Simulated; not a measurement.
# IrCs2F6, PBE +U: a self-consistent calculation at fixed positions

Program: an electronic-structure code (development build), plane waves with its own PAW datasets. The cell is a known structure type with other elements put in, at an estimated volume. It was generated, and needn't be a real material.

## Input

Lengths are in Å, energies in eV and positions fractional. Keys for the starting density, mixing and convergence are left out.

```yaml
crystal:
  lattice:
    - [0.0, 4.50628472, 4.50628472]
    - [4.50628472, 0.0, 4.50628472]
    - [4.50628472, 4.50628472, 0.0]
  atoms:
    - { symbol: Ir, position: [0.0, 0.0, 0.0], spin: 5.0 }
    - { symbol: Cs, position: [0.25, 0.25, 0.25] }
    - { symbol: Cs, position: [0.75, 0.75, 0.75] }
    - { symbol: F, position: [0.788565353, 0.211434647, 0.211434647] }
    - { symbol: F, position: [0.211434647, 0.788565353, 0.788565353] }
    - { symbol: F, position: [0.211434647, 0.788565353, 0.211434647] }
    - { symbol: F, position: [0.788565353, 0.211434647, 0.788565353] }
    - { symbol: F, position: [0.211434647, 0.211434647, 0.788565353] }
    - { symbol: F, position: [0.788565353, 0.788565353, 0.211434647] }
kpoints:
  mp_grid: { grid: [4, 4, 4], shift: [0.0, 0.0, 0.0] }
magnetization:
  spin_polarized: true
scf:
  occupations: { method: gaussian, width: 0.0113 }
hamiltonian:
  pseudopotentials: { kind: paw }
  xc: pbe
  hubbard:
    projectors: all-electron-ortho-atomic
    sites: [{ species: Ir, l: d, u_eff: 3.97 }]
basis:
  ecutwfc: 420
```

## Result

- Free energy: -28127.6469 eV per cell, -3125.2941 eV per atom (its zero depends on the PAW datasets)
- Energy extrapolated to zero smearing: -28127.6469 eV per cell
- Valence electrons: 77
- k-points at the start of the run: 36 (the crystal's symmetry wasn't imposed)
- Spin: collinear
- Total spin moment of the cell: about 1.0 μB

Electrons near each atom are the smooth valence density's integral over a sphere (radii in Å: Ir 1.40, Cs 1.40, F 0.96). The spheres may overlap, only waves up to 11 Å⁻¹ are summed, and the values aren't ionic charges. The spin moments are the program's own, from other spheres that don't overlap.

| Atom | Electrons | Spin moment, μB |
|---|---|---|
| Ir 1 | 16.89 | 0.50 |
| Cs 2 | 6.69 | 0.00 |
| Cs 3 | 6.69 | 0.00 |
| F 4 | 6.74 | 0.03 |
| F 5 | 6.74 | 0.03 |
| F 6 | 6.74 | 0.03 |
| F 7 | 6.74 | 0.03 |
| F 8 | 6.74 | 0.03 |
| F 9 | 6.74 | 0.03 |

Eigenvalues of the Hubbard occupation matrices (spin up; spin down):

- Ir 1 5d: 0.38 0.38 0.99 0.99 0.99; 0.28 0.37 0.37 0.99 0.99

Long-wave Fourier components of the smooth valence density, as the integral over the cell of the density times exp(-iG·r), in electrons:

| h k l | d, Å | Re | Im |
|---|---|---|---|
| 0 0 1 | 5.203 | 23.0 | 0.00 |
| 0 1 0 | 5.203 | 23.0 | 0.00 |
| 1 0 0 | 5.203 | 23.0 | 0.00 |
| 1 1 1 | 5.203 | 23.0 | 0.00 |
| 0 1 1 | 4.506 | 16.4 | 0.00 |
| 1 0 1 | 4.506 | 16.4 | 0.00 |
| 1 1 0 | 4.506 | 16.4 | 0.00 |
| 0 1 -1 | 3.186 | 8.31 | 0.00 |
| 1 0 -1 | 3.186 | 8.31 | 0.00 |
| 1 1 2 | 3.186 | 8.31 | 0.00 |
| 1 -1 0 | 3.186 | 8.20 | 0.00 |
| 1 2 1 | 3.186 | 8.20 | 0.00 |
| 2 1 1 | 3.186 | 8.20 | 0.00 |
| 0 1 2 | 2.717 | 6.93 | 0.00 |

This state isn't known to be the ground state.
